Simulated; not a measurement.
# NaPb, a composed functional: a self-consistent calculation at fixed positions

Program: an electronic-structure code (development build), plane waves with its own PAW datasets. The cell is a known structure type with other elements put in, at an estimated volume. It was generated, and needn't be a real material.

## Input

Lengths are in Å, energies in eV and positions fractional. Keys for the starting density, mixing and convergence are left out.

```yaml
crystal:
  lattice:
    - [0.0, 2.991369, 2.991369]
    - [2.991369, 0.0, 2.991369]
    - [2.991369, 2.991369, 0.0]
  atoms:
    - { symbol: Na, position: [0.0, 0.0, 0.0] }
    - { symbol: Pb, position: [0.5, 0.5, 0.5] }
kpoints:
  mp_grid: { grid: [3, 3, 3], shift: [0, 0, 0] }
magnetization:
  spin_polarized: false
scf:
  occupations: { method: fermi_dirac }
hamiltonian:
  pseudopotentials: { kind: paw }
  xc:
    exchange: hjs_pbesol
    correlation: pbesol
    exx: { coeff: 0.23, omega: 0.167 }
basis:
  ecutwfc: 420
```

## Result

The hybrid ran on the mesh above. Its free energy and density were then corrected to a 5×5×5 mesh, by adding the change that a PBEsol run showed between the two meshes.

- Free energy: -13272.3884 eV per cell, -6636.1942 eV per atom (its zero depends on the PAW datasets)
- Valence electrons: 23
- k-points at the start of the run: 4
- Spin: not polarised

Electrons near each atom are the smooth valence density's integral over a sphere (radii in Å: Na 1.40, Pb 1.40). The spheres may overlap, only waves up to 11 Å⁻¹ are summed, and the values aren't ionic charges.

| Atom | Electrons |
|---|---|
| Na 1 | 8.45 |
| Pb 2 | 12.00 |

Long-wave Fourier components of the smooth valence density, as the integral over the cell of the density times exp(-iG·r), in electrons:

| h k l | d, Å | Re | Im |
|---|---|---|---|
| 0 0 1 | 3.454 | -1.51 | 0.00 |
| 0 1 0 | 3.454 | -1.51 | 0.00 |
| 1 0 0 | 3.454 | -1.51 | 0.00 |
| 1 1 1 | 3.454 | -1.51 | 0.00 |
| 0 1 1 | 2.991 | 14.0 | 0.00 |
| 1 0 1 | 2.991 | 14.0 | 0.00 |
| 1 1 0 | 2.991 | 14.0 | 0.00 |
| 0 1 -1 | 2.115 | 10.3 | 0.00 |
| 1 0 -1 | 2.115 | 10.3 | 0.00 |
| 1 1 2 | 2.115 | 10.3 | 0.00 |
| 1 2 1 | 2.115 | 10.3 | 0.00 |
| 1 -1 0 | 2.115 | 10.3 | 0.00 |
| 2 1 1 | 2.115 | 10.3 | 0.00 |
| 0 1 2 | 1.804 | 1.39 | 0.00 |

This state isn't known to be the ground state.
